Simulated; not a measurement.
# Nb2O8Tb2, PBE: a self-consistent calculation at fixed positions

Program: an electronic-structure code (development build), plane waves with its own PAW datasets. The cell is strained, with displaced atoms. It was generated, and needn't be a real material.

## Input

Lengths are in Å, energies in eV and positions fractional. Keys for the starting density, mixing and convergence are left out.

```yaml
crystal:
  lattice:
    - [3.583427, 5.595248, 0.001321]
    - [3.582346, -5.594554, -0.000562]
    - [3.384385, -0.000327, -3.886657]
  atoms:
    - { symbol: Nb, position: [0.110701, 0.900262, 0.733282] }
    - { symbol: Nb, position: [0.89571, 0.129362, 0.2177] }
    - { symbol: O, position: [0.77134, 0.72094, 0.201855] }
    - { symbol: O, position: [0.28701, 0.22191, 0.288585] }
    - { symbol: O, position: [0.213737, 0.261136, 0.79849] }
    - { symbol: O, position: [0.702037, 0.784104, 0.71009] }
    - { symbol: O, position: [0.052121, 0.639766, 0.655077] }
    - { symbol: O, position: [0.353927, 0.930456, 0.852463] }
    - { symbol: O, position: [0.949367, 0.363367, 0.344848] }
    - { symbol: O, position: [0.637687, 0.05761, 0.162304] }
    - { symbol: Tb, position: [0.616526, 0.359273, 0.747459] }
    - { symbol: Tb, position: [0.367093, 0.607442, 0.274979] }
kpoints:
  mp_grid: { grid: [4, 4, 5], shift: [0.0, 0.0, 0.5] }
magnetization:
  spin_polarized: false
scf:
  occupations: { method: fermi_dirac }
  lower_state_search: "off"
hamiltonian:
  pseudopotentials: { kind: paw }
  xc: pbe
basis:
  ecutwfc: 420
```

## Result

- Free energy: -33536.5241 eV per cell, -2794.7103 eV per atom (its zero depends on the PAW datasets)
- Energy extrapolated to zero smearing: -33535.7157 eV per cell
- Valence electrons: 112
- k-points at the start of the run: 42
- Spin: not polarised

Electrons near each atom are the smooth valence density's integral over a sphere (radii in Å: Nb 1.40, O 0.95, Tb 1.40). The spheres may overlap, only waves up to 11 Å⁻¹ are summed, and the values aren't ionic charges.

| Atom | Electrons |
|---|---|
| Nb 1 | 12.07 |
| Nb 2 | 12.35 |
| O 3 | 5.69 |
| O 4 | 5.74 |
| O 5 | 5.77 |
| O 6 | 5.63 |
| O 7 | 5.76 |
| O 8 | 5.71 |
| O 9 | 5.76 |
| O 10 | 5.84 |
| Tb 11 | 16.78 |
| Tb 12 | 16.84 |

Long-wave Fourier components of the smooth valence density, as its integral over the cell times exp(-iG·r), in electrons:

| h k l | d, Å | Re | Im |
|---|---|---|---|
| 1 -1 0 | 5.595 | 5.09 | 0.74 |
| 1 0 0 | 4.867 | -3.87 | -1.61 |
| 0 1 0 | 4.866 | -3.29 | -3.17 |
| 0 1 1 | 4.668 | 9.23 | 0.84 |
| 1 0 1 | 4.668 | -5.30 | 2.02 |
| 0 0 1 | 3.887 | -1.00 | 0.02 |
| 1 1 1 | 3.578 | -0.60 | -0.21 |
| 1 -1 -1 | 3.193 | -38.4 | 0.45 |
| 1 -1 1 | 3.192 | 39.0 | -0.10 |
| 2 -1 0 | 3.070 | 0.87 | -0.72 |
| 1 -2 0 | 3.069 | 3.28 | -2.60 |
| 1 -2 -1 | 3.018 | 2.74 | -2.34 |
| 2 -1 1 | 3.018 | -2.74 | 3.74 |
| 2 0 1 | 3.015 | 35.2 | 2.70 |

This state isn't known to be the ground state.
